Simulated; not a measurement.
# S2Pd2, PBE0: a self-consistent calculation at fixed positions

Program: an electronic-structure code (development build), plane waves with its own PAW datasets. The cell is a known structure type with other elements put in, then strained and with its atoms displaced. It was generated, and needn't be a real material.

## Input

Lengths are in Å, energies in eV and positions fractional. Keys for the starting density, mixing and convergence are left out.

```yaml
crystal:
  lattice:
    - [1.828232, 3.074803, -0.034473]
    - [-1.763804, 3.037605, -0.042386]
    - [0.011988, -0.067231, 5.299172]
  atoms:
    - { symbol: S, position: [0.344659, 0.306826, 0.239264] }
    - { symbol: S, position: [0.667107, 0.642017, 0.743294] }
    - { symbol: Pd, position: [0.008346, 0.994821, 0.015925], spin: 1.0 }
    - { symbol: Pd, position: [0.027771, 0.979307, 0.515587], spin: 1.0 }
kpoints:
  mp_grid: { grid: [6, 6, 4], shift: [0, 0, 0] }
magnetization:
  spin_polarized: true
scf:
  occupations: { method: fermi_dirac, width: 0.0111 }
hamiltonian:
  pseudopotentials: { kind: paw }
  xc: pbe0
basis:
  ecutwfc: 420
```

## Result

- Free energy: -15754.8280 eV per cell, -3938.7070 eV per atom (its zero depends on the PAW datasets)
- Energy extrapolated to zero smearing: -15754.8280 eV per cell
- Valence electrons: 48
- k-points at the start of the run: 76
- Spin: collinear
- Total spin moment of the cell: about 0.1 μB

Electrons near each atom are the smooth valence density's integral over a sphere (radii in Å: S 1.32, Pd 1.40). The spheres may overlap, only waves up to 11 Å⁻¹ are summed, and the values aren't ionic charges. The spin moments are the program's own, from other spheres that don't overlap.

| Atom | Electrons | Spin moment, μB |
|---|---|---|
| S 1 | 5.59 | -0.02 |
| S 2 | 5.58 | 0.04 |
| Pd 3 | 17.68 | -0.41 |
| Pd 4 | 17.65 | 0.44 |

Long-wave Fourier components of the smooth valence density, as its integral over the cell times exp(-iG·r), in electrons:

| h k l | d, Å | Re | Im |
|---|---|---|---|
| 0 0 1 | 5.298 | 0.11 | -0.02 |
| 1 0 0 | 3.125 | 20.9 | -2.61 |
| 0 1 0 | 3.068 | 21.0 | 1.49 |
| 1 1 0 | 3.055 | 21.1 | -1.08 |
| 1 0 -1 | 2.702 | 3.55 | 1.02 |
| 1 0 1 | 2.681 | -3.28 | 1.19 |
| 1 1 -1 | 2.676 | -3.66 | 0.01 |
| 0 1 -1 | 2.675 | 3.71 | -0.60 |
| 0 0 2 | 2.649 | 16.5 | -4.57 |
| 0 1 1 | 2.636 | -3.44 | -1.78 |
| 1 1 1 | 2.618 | 3.42 | 0.83 |
| 1 0 -2 | 2.029 | 16.0 | 1.16 |
| 1 1 -2 | 2.027 | 15.7 | 2.50 |
| 0 1 -2 | 2.022 | 15.3 | 4.20 |

This state isn't known to be the ground state.
